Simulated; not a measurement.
# In, r2SCAN: a self-consistent calculation at fixed positions

Program: an electronic-structure code (development build), plane waves with its own PAW datasets. The cell matches entry 9017526 of the Crystallography Open Database, at 0.984 times its volume per atom.

## Input

Lengths are in Å, energies in eV and positions fractional. Keys for the starting density, mixing and convergence are left out.

```yaml
crystal:
  lattice:
    - [-1.61723419, 1.61723419, 2.46071447]
    - [1.61723419, -1.61723419, 2.46071447]
    - [1.61723419, 1.61723419, -2.46071447]
  atoms:
    - { symbol: In, position: [0.0, 0.0, 0.0] }
kpoints:
  mp_grid: { grid: [7, 7, 8], shift: [0.5, 0.5, 0.5] }
magnetization:
  spin_polarized: false
scf:
  occupations: { method: cold, width: 0.0481 }
  lower_state_search: "off"
hamiltonian:
  pseudopotentials: { kind: paw }
  xc: r2scan
basis:
  ecutwfc: 500
```

## Result

- Free energy: -5611.8180 eV per cell, -5611.8180 eV per atom (its zero depends on the PAW datasets)
- Energy extrapolated to zero smearing: -5611.8180 eV per cell
- Valence electrons: 13
- k-points at the start of the run: 112
- Spin: not polarised

Electrons near each atom are the smooth valence density's integral over a sphere (radii in Å: In 1.40). The spheres may overlap, only waves up to 11 Å⁻¹ are summed, and the values aren't ionic charges.

| Atom | Electrons |
|---|---|
| In 1 | 11.39 |

Long-wave Fourier components of the smooth valence density, as its integral over the cell times exp(-iG·r), in electrons:

| h k l | d, Å | Re | Im |
|---|---|---|---|
| 0 1 0 | 2.703 | 6.83 | 0.00 |
| 0 1 -1 | 2.703 | 6.83 | 0.00 |
| 1 0 0 | 2.703 | 6.83 | 0.00 |
| 1 0 -1 | 2.703 | 6.83 | 0.00 |
| 1 1 -1 | 2.461 | 6.19 | 0.00 |
| 0 0 1 | 2.287 | 5.65 | 0.00 |
| 1 -1 0 | 2.287 | 5.65 | 0.00 |
| 0 2 -1 | 1.675 | 3.57 | 0.00 |
| 1 1 0 | 1.675 | 3.57 | 0.00 |
| 1 1 -2 | 1.675 | 3.57 | 0.00 |
| 2 0 -1 | 1.675 | 3.57 | 0.00 |
| 1 -1 1 | 1.617 | 3.35 | 0.00 |
| 1 -1 -1 | 1.617 | 3.35 | 0.00 |
| 1 2 -2 | 1.463 | 2.69 | 0.00 |

This state isn't known to be the ground state.
